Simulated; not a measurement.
# GaPbF6, r2SCAN0: a self-consistent calculation at fixed positions

Program: an electronic-structure code (development build), plane waves with its own PAW datasets. The cell is a known structure type with other elements put in, at an estimated volume. It was generated, and needn't be a real material.

## Input

Lengths are in Å, energies in eV and positions fractional. Keys for the starting density, mixing and convergence are left out.

```yaml
crystal:
  lattice:
    - [2.647327, 4.585302, 0.0]
    - [-2.647327, 4.585302, 0.0]
    - [-2.647327, 1.52843, 4.692909]
  atoms:
    - { symbol: Ga, position: [0.0, 0.0, 0.0] }
    - { symbol: Pb, position: [0.5, 0.0, 0.5] }
    - { symbol: F, position: [0.239, 0.859, 0.76] }
    - { symbol: F, position: [0.902, 0.479, 0.76] }
    - { symbol: F, position: [0.619, 0.142, 0.76] }
    - { symbol: F, position: [0.761, 0.141, 0.24] }
    - { symbol: F, position: [0.098, 0.521, 0.24] }
    - { symbol: F, position: [0.381, 0.858, 0.24] }
kpoints:
  mp_grid: { grid: [3, 3, 2], shift: [0, 0, 0] }
magnetization:
  spin_polarized: false
scf:
  occupations: { method: gaussian, width: 0.0616 }
hamiltonian:
  pseudopotentials: { kind: paw }
  xc: r2scan0
basis:
  ecutwfc: 500
```

## Result

The hybrid ran on the mesh above. Its free energy and density were then corrected to a 4×5×4 mesh, by adding the change that an r2SCAN run showed between the two meshes.

- Free energy: -20564.7608 eV per cell, -2570.5951 eV per atom (its zero depends on the PAW datasets)
- Valence electrons: 69
- k-points at the start of the run: 10
- Spin: not polarised

Electrons near each atom are the smooth valence density's integral over a sphere (radii in Å: Ga 1.40, Pb 1.40, F 0.96). The spheres may overlap, only waves up to 11 Å⁻¹ are summed, and the values aren't ionic charges.

| Atom | Electrons |
|---|---|
| Ga 1 | 12.31 |
| Pb 2 | 12.03 |
| F 3 | 6.76 |
| F 4 | 6.76 |
| F 5 | 6.76 |
| F 6 | 6.76 |
| F 7 | 6.76 |
| F 8 | 6.76 |

Long-wave Fourier components of the smooth valence density, as its integral over the cell times exp(-iG·r), in electrons:

| h k l | d, Å | Re | Im |
|---|---|---|---|
| 0 0 1 | 4.693 | 2.80 | 0.00 |
| 1 1 0 | 4.360 | 2.44 | 0.00 |
| 0 1 1 | 4.360 | 2.45 | 0.00 |
| 1 0 0 | 4.360 | 2.45 | 0.00 |
| 0 1 0 | 3.842 | 22.1 | 0.00 |
| 1 0 -1 | 3.842 | 22.1 | 0.00 |
| 1 1 1 | 3.842 | 22.1 | 0.00 |
| 1 1 -1 | 2.792 | 12.8 | 0.00 |
| 0 1 2 | 2.792 | 12.8 | 0.00 |
| 1 0 1 | 2.792 | 12.8 | 0.00 |
| 1 2 1 | 2.647 | 0.04 | 0.00 |
| 2 1 0 | 2.647 | 0.04 | 0.00 |
| 1 -1 -1 | 2.647 | 0.04 | 0.00 |
| 1 1 2 | 2.399 | 0.95 | 0.00 |

This state isn't known to be the ground state.
